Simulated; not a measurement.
# O4S2Y4, revPBE: a self-consistent calculation at fixed positions

Program: an electronic-structure code (development build), plane waves with its own PAW datasets. The cell is a known structure type with other elements put in, at an estimated volume. It was generated, and needn't be a real material.

## Input

Lengths are in Å, energies in eV and positions fractional. Keys for the starting density, mixing and convergence are left out.

```yaml
crystal:
  lattice:
    - [1.889881, 3.273367, 0.0]
    - [-1.889881, 3.273367, 0.0]
    - [0.0, 0.0, 13.444382]
  atoms:
    - { symbol: O, position: [0.3333, 0.3334, 0.0661] }
    - { symbol: O, position: [0.6666, 0.6667, 0.5661] }
    - { symbol: O, position: [0.3333, 0.3334, 0.4339] }
    - { symbol: O, position: [0.6667, 0.6667, 0.9339] }
    - { symbol: S, position: [0.0, 0.0, 0.25] }
    - { symbol: S, position: [0.0, 0.0, 0.75] }
    - { symbol: "Y", position: [0.3333, 0.3334, 0.89298] }
    - { symbol: "Y", position: [0.6666, 0.6667, 0.39298] }
    - { symbol: "Y", position: [0.3333, 0.3334, 0.60702] }
    - { symbol: "Y", position: [0.6667, 0.6667, 0.10702] }
kpoints:
  mp_grid: { grid: [6, 6, 2], shift: [0.0, 0.0, 0.0] }
magnetization:
  spin_polarized: false
scf:
  occupations: { method: fermi_dirac, width: 0.051 }
  lower_state_search: "off"
hamiltonian:
  pseudopotentials: { kind: paw }
  xc: revpbe
basis:
  ecutwfc: 420
```

## Result

- Free energy: -19519.6040 eV per cell, -1951.9604 eV per atom (its zero depends on the PAW datasets)
- Energy extrapolated to zero smearing: -19519.6040 eV per cell
- Valence electrons: 80
- k-points at the start of the run: 26
- Spin: not polarised

Electrons near each atom are the smooth valence density's integral over a sphere (radii in Å: O 0.95, S 1.32, Y 1.40). The spheres may overlap, only waves up to 11 Å⁻¹ are summed, and the values aren't ionic charges.

| Atom | Electrons |
|---|---|
| O 1 | 5.74 |
| O 2 | 5.74 |
| O 3 | 5.74 |
| O 4 | 5.74 |
| S 5 | 5.44 |
| S 6 | 5.44 |
| Y 7 | 8.98 |
| Y 8 | 8.98 |
| Y 9 | 8.98 |
| Y 10 | 8.98 |

Long-wave Fourier components of the smooth valence density, as the integral over the cell of the density times exp(-iG·r), in electrons:

| h k l | d, Å | Re | Im |
|---|---|---|---|
| 0 0 2 | 6.722 | 13.1 | 0.00 |
| 0 0 4 | 3.361 | -16.6 | 0.00 |
| 0 1 0 | 3.273 | -15.2 | 0.01 |
| 1 1 0 | 3.273 | -15.2 | 0.00 |
| 1 0 0 | 3.273 | -15.2 | 0.00 |
| 0 1 1 | 3.180 | 5.44 | 0.00 |
| 0 1 -1 | 3.180 | -5.44 | 0.00 |
| 1 1 1 | 3.180 | -5.45 | 0.00 |
| 1 1 -1 | 3.180 | 5.44 | 0.00 |
| 1 0 1 | 3.180 | 5.45 | 0.00 |
| 1 0 -1 | 3.180 | -5.44 | 0.00 |
| 0 1 2 | 2.943 | -13.8 | 0.00 |
| 0 1 -2 | 2.943 | -13.8 | 0.00 |
| 1 0 2 | 2.943 | -13.8 | 0.00 |

This state isn't known to be the ground state.
